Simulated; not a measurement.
# Sc2Si2Sm2, PBE: a self-consistent calculation at fixed positions

Program: an electronic-structure code (development build), plane waves with its own PAW datasets. The cell is strained, with displaced atoms. It was generated, and needn't be a real material.

## Input

Lengths are in Å, energies in eV and positions fractional. Keys for the starting density, mixing and convergence are left out.

```yaml
crystal:
  lattice:
    - [0.001797, 4.165044, -0.016821]
    - [4.189172, 0.001797, 0.007633]
    - [2.081528, 2.114177, -7.715654]
  atoms:
    - { symbol: Sc, position: [0.509991, 0.970254, 0.991161] }
    - { symbol: Sc, position: [0.03508, 0.511202, 0.980465] }
    - { symbol: Si, position: [0.078582, 0.101917, 0.776208] }
    - { symbol: Si, position: [0.898178, 0.868533, 0.235696] }
    - { symbol: Sm, position: [0.29975, 0.332191, 0.348513] }
    - { symbol: Sm, position: [0.700985, 0.703001, 0.635602] }
kpoints:
  mp_grid: { grid: [5, 5, 3], shift: [0.5, 0.0, 0.5] }
magnetization:
  spin_polarized: true
scf:
  occupations: { method: cold, width: 0.0604 }
hamiltonian:
  pseudopotentials: { kind: paw }
  xc: pbe
basis:
  ecutwfc: 420
```

## Result

- Free energy: -22034.7741 eV per cell, -3672.4623 eV per atom (its zero depends on the PAW datasets)
- Energy extrapolated to zero smearing: -22034.7706 eV per cell
- Valence electrons: 62
- k-points at the start of the run: 38
- Spin: collinear
- Total spin moment of the cell: about 12.1 μB

Electrons near each atom are the smooth valence density's integral over a sphere (radii in Å: Sc 1.40, Si 1.40, Sm 1.40). The spheres may overlap, only waves up to 11 Å⁻¹ are summed, and the values aren't ionic charges. The spin moments are the program's own, from other spheres that don't overlap.

| Atom | Electrons | Spin moment, μB |
|---|---|---|
| Sc 1 | 9.77 | 0.05 |
| Sc 2 | 9.75 | 0.06 |
| Si 3 | 3.54 | -0.05 |
| Si 4 | 3.40 | -0.08 |
| Sm 5 | 13.77 | 5.56 |
| Sm 6 | 13.79 | 5.60 |

Long-wave Fourier components of the smooth valence density, as its integral over the cell times exp(-iG·r), in electrons:

| h k l | d, Å | Re | Im |
|---|---|---|---|
| 0 0 1 | 7.711 | 2.97 | 0.84 |
| 0 1 0 | 4.046 | -5.70 | 3.31 |
| 0 1 1 | 4.039 | -7.55 | 2.29 |
| 1 0 1 | 4.029 | -9.71 | -1.18 |
| 1 0 0 | 4.013 | -3.38 | -0.91 |
| 0 0 2 | 3.855 | 6.14 | 2.56 |
| 0 1 -1 | 3.253 | 16.3 | -0.97 |
| 1 0 2 | 3.249 | 16.6 | 1.71 |
| 0 1 2 | 3.242 | 16.7 | 0.58 |
| 1 0 -1 | 3.224 | 15.9 | -2.51 |
| 1 1 1 | 2.955 | 6.74 | -0.83 |
| 1 -1 0 | 2.952 | 6.98 | 4.23 |
| 1 -1 1 | 2.765 | -20.3 | -0.03 |
| 1 1 2 | 2.762 | -19.1 | -0.99 |

This state isn't known to be the ground state. An open f shell has many self-consistent states, and a run often ends in a higher one.
